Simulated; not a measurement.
# PbLa, a composed functional: a self-consistent calculation at fixed positions

Program: an electronic-structure code (development build), plane waves with its own PAW datasets. The cell is a known structure type with other elements put in, at an estimated volume. It was generated, and needn't be a real material.

## Input

Lengths are in Å, energies in eV and positions fractional. Keys for the starting density, mixing and convergence are left out.

```yaml
crystal:
  lattice:
    - [0.0, 3.226336, 3.226336]
    - [3.226336, 0.0, 3.226336]
    - [3.226336, 3.226336, 0.0]
  atoms:
    - { symbol: Pb, position: [0.5, 0.5, 0.5] }
    - { symbol: La, position: [0.0, 0.0, 0.0] }
kpoints:
  mp_grid: { grid: [3, 3, 3], shift: [0, 0, 0] }
magnetization:
  spin_polarized: false
scf:
  occupations: { method: methfessel_paxton, width: 0.2979 }
hamiltonian:
  pseudopotentials: { kind: paw }
  xc:
    exchange: pbe
    correlation: pbe
    exx: { coeff: 0.473, omega: 0.123 }
basis:
  ecutwfc: 420
```

## Result

The hybrid ran on the mesh above. Its free energy and density were then corrected to a 5×5×5 mesh, by adding the change that a PBE run showed between the two meshes.

- Free energy: -18173.3379 eV per cell, -9086.6690 eV per atom (its zero depends on the PAW datasets)
- Valence electrons: 25
- k-points at the start of the run: 4
- Spin: not polarised

Electrons near each atom are the smooth valence density's integral over a sphere (radii in Å: Pb 1.40, La 1.40). The spheres may overlap, only waves up to 11 Å⁻¹ are summed, and the values aren't ionic charges.

| Atom | Electrons |
|---|---|
| Pb 1 | 12.22 |
| La 2 | 8.15 |

Long-wave Fourier components of the smooth valence density, as its integral over the cell times exp(-iG·r), in electrons:

| h k l | d, Å | Re | Im |
|---|---|---|---|
| 0 0 1 | 3.725 | -3.78 | 0.00 |
| 0 1 0 | 3.725 | -3.78 | 0.00 |
| 1 0 0 | 3.725 | -3.78 | 0.00 |
| 1 1 1 | 3.725 | -3.78 | 0.00 |
| 0 1 1 | 3.226 | 12.4 | 0.00 |
| 1 0 1 | 3.226 | 12.4 | 0.00 |
| 1 1 0 | 3.226 | 12.4 | 0.00 |
| 0 1 -1 | 2.281 | 7.46 | 0.00 |
| 1 0 -1 | 2.281 | 7.46 | 0.00 |
| 1 1 2 | 2.281 | 7.46 | 0.00 |
| 1 2 1 | 2.281 | 7.46 | 0.00 |
| 1 -1 0 | 2.281 | 7.46 | 0.00 |
| 2 1 1 | 2.281 | 7.46 | 0.00 |
| 1 1 -1 | 1.946 | -2.72 | 0.00 |

This state isn't known to be the ground state.
